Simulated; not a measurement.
# Ba2Y2Ag2Te6, a composed functional: a self-consistent calculation at fixed positions

Program: an electronic-structure code (development build), plane waves with its own PAW datasets. The cell is strained, with displaced atoms. It was generated, and needn't be a real material.

## Input

Lengths are in Å, energies in eV and positions fractional. Keys for the starting density, mixing and convergence are left out.

```yaml
crystal:
  lattice:
    - [4.411264, -0.045308, -0.040034]
    - [2.2808, -7.281586, -0.073698]
    - [0.101362, -0.081923, -10.952901]
  atoms:
    - { symbol: Ba, position: [0.789296, 0.474596, 0.744194] }
    - { symbol: Ba, position: [0.236384, 0.543228, 0.223517] }
    - { symbol: "Y", position: [0.007872, 0.01118, 0.001288] }
    - { symbol: "Y", position: [0.006992, 0.982607, 0.495301] }
    - { symbol: Ag, position: [0.469825, 0.081352, 0.764372] }
    - { symbol: Ag, position: [0.553211, 0.939277, 0.270504] }
    - { symbol: Te, position: [0.404352, 0.250741, 0.98065] }
    - { symbol: Te, position: [0.632202, 0.72071, 0.452912] }
    - { symbol: Te, position: [0.660048, 0.744581, 0.058929] }
    - { symbol: Te, position: [0.326842, 0.262591, 0.54858] }
    - { symbol: Te, position: [0.044897, 0.866038, 0.764672] }
    - { symbol: Te, position: [0.893989, 0.138777, 0.247889] }
kpoints:
  mp_grid: { grid: [4, 3, 2], shift: [0.0, 0.0, 0.0] }
magnetization:
  spin_polarized: false
scf:
  occupations: { method: cold, width: 0.0586 }
  lower_state_search: "off"
hamiltonian:
  pseudopotentials: { kind: paw }
  xc: { exchange: { b88: 0.49, rpbe: 0.51 }, correlation: pbe }
basis:
  ecutwfc: 420
```

## Result

- Free energy: -76838.6575 eV per cell, -6403.2215 eV per atom (its zero depends on the PAW datasets)
- Energy extrapolated to zero smearing: -76838.6575 eV per cell
- Valence electrons: 176
- k-points at the start of the run: 14
- Spin: not polarised

Electrons near each atom are the smooth valence density's integral over a sphere (radii in Å: Ba 1.40, Y 1.40, Ag 1.40, Te 1.40). The spheres may overlap, only waves up to 11 Å⁻¹ are summed, and the values aren't ionic charges.

| Atom | Electrons |
|---|---|
| Ba 1 | 7.36 |
| Ba 2 | 7.40 |
| Y 3 | 9.07 |
| Y 4 | 8.90 |
| Ag 5 | 18.25 |
| Ag 6 | 18.39 |
| Te 7 | 14.35 |
| Te 8 | 14.33 |
| Te 9 | 14.34 |
| Te 10 | 14.27 |
| Te 11 | 14.35 |
| Te 12 | 14.41 |

Long-wave Fourier components of the smooth valence density, as its integral over the cell times exp(-iG·r), in electrons:

| h k l | d, Å | Re | Im |
|---|---|---|---|
| 0 0 1 | 10.951 | 2.30 | -3.81 |
| 0 1 0 | 7.257 | 49.3 | -1.30 |
| 0 1 1 | 6.090 | 14.0 | -3.19 |
| 0 1 -1 | 6.009 | -9.21 | -2.02 |
| 0 0 2 | 5.475 | -10.3 | 0.86 |
| 0 1 2 | 4.402 | -24.8 | 8.67 |
| 0 1 -2 | 4.340 | -16.5 | -10.3 |
| 1 1 0 | 4.244 | -27.1 | 7.55 |
| 1 0 0 | 4.196 | -22.3 | 6.94 |
| 1 1 1 | 3.986 | -9.41 | 6.43 |
| 1 0 1 | 3.935 | 17.0 | 5.75 |
| 1 1 -1 | 3.928 | 14.5 | 7.96 |
| 1 0 -1 | 3.901 | -18.9 | -1.51 |
| 0 0 3 | 3.650 | -1.99 | -7.14 |

This state isn't known to be the ground state.
